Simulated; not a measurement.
# Ca4C6Li2H2, BLYP: a self-consistent calculation at fixed positions

Program: an electronic-structure code (development build), plane waves with its own PAW datasets. The cell is a slab in vacuum. It was generated, and needn't be a real material.

## Input

Lengths are in Å, energies in eV and positions fractional. Keys for the starting density, mixing and convergence are left out.

```yaml
crystal:
  lattice:
    - [6.775466, 0.0, 0.0]
    - [-0.032809, -3.726192, 0.0]
    - [0.0, 0.0, 22.73629724]
  atoms:
    - { symbol: Ca, position: [0.180376, 0.499309, 0.48218535] }
    - { symbol: Ca, position: [0.327029, 0.494025, 0.62614845] }
    - { symbol: Ca, position: [0.81124, 0.46423, 0.37385155] }
    - { symbol: Ca, position: [0.689931, 0.476096, 0.52840208] }
    - { symbol: C, position: [0.622073, 0.003875, 0.61517672] }
    - { symbol: C, position: [0.875397, 0.988142, 0.47294023] }
    - { symbol: C, position: [0.380029, 0.995431, 0.53853727] }
    - { symbol: C, position: [0.1379, 0.01672, 0.38530708] }
    - { symbol: C, position: [0.004018, 0.987244, 0.42574217] }
    - { symbol: C, position: [0.492781, 0.022712, 0.57509162] }
    - { symbol: Li, position: [0.992185, 0.996296, 0.58085199] }
    - { symbol: Li, position: [0.504156, 0.987061, 0.43123833] }
    - { symbol: H, position: [0.004918, 0.480269, 0.57829571] }
    - { symbol: H, position: [0.499291, 0.510845, 0.43430036] }
kpoints:
  mp_grid: { grid: [3, 5, 1], shift: [0.0, 0.5, 0.0] }
magnetization:
  spin_polarized: false
scf:
  occupations: { method: gaussian, width: 0.0398 }
  lower_state_search: "off"
hamiltonian:
  pseudopotentials: { kind: paw }
  xc: blyp
efield:
  axis: 3
  dipole_correction: true
  amplitude: 0.278
basis:
  ecutwfc: 420
```

## Result

- Free energy: -9240.9740 eV per cell, -660.0696 eV per atom (its zero depends on the PAW datasets)
- Energy extrapolated to zero smearing: -9240.9718 eV per cell
- Valence electrons: 72
- k-points at the start of the run: 8
- Spin: not polarised

Electrons near each atom are the smooth valence density's integral over a sphere (radii in Å: Ca 1.40, C 1.06, Li 1.40, H 0.66). The spheres may overlap, only waves up to 11 Å⁻¹ are summed, and the values aren't ionic charges.

| Atom | Electrons |
|---|---|
| Ca 1 | 8.55 |
| Ca 2 | 8.53 |
| Ca 3 | 8.44 |
| Ca 4 | 8.60 |
| C 5 | 4.20 |
| C 6 | 4.05 |
| C 7 | 4.67 |
| C 8 | 4.07 |
| C 9 | 4.73 |
| C 10 | 5.42 |
| Li 11 | 2.74 |
| Li 12 | 2.75 |
| H 13 | 0.67 |
| H 14 | 0.67 |

Long-wave Fourier components of the smooth valence density, as its integral over the cell times exp(-iG·r), in electrons:

| h k l | d, Å | Re | Im |
|---|---|---|---|
| 0 0 1 | 22.736 | -61.3 | 1.15 |
| 0 0 2 | 11.368 | 35.2 | -2.09 |
| 0 0 3 | 7.579 | -7.69 | 2.48 |
| 1 0 0 | 6.775 | -0.69 | 0.38 |
| 1 0 1 | 6.493 | 5.95 | -10.8 |
| 1 0 -1 | 6.493 | -5.15 | 10.3 |
| 1 0 2 | 5.820 | -6.52 | 15.8 |
| 1 0 -2 | 5.820 | 7.05 | -15.8 |
| 0 0 4 | 5.684 | -8.81 | -2.19 |
| 1 0 3 | 5.051 | 1.57 | -13.5 |
| 1 0 -3 | 5.051 | -3.40 | 14.0 |
| 0 0 5 | 4.547 | 10.4 | 1.47 |
| 1 0 4 | 4.355 | 6.05 | 6.69 |
| 1 0 -4 | 4.355 | -3.54 | -7.40 |

This state isn't known to be the ground state.
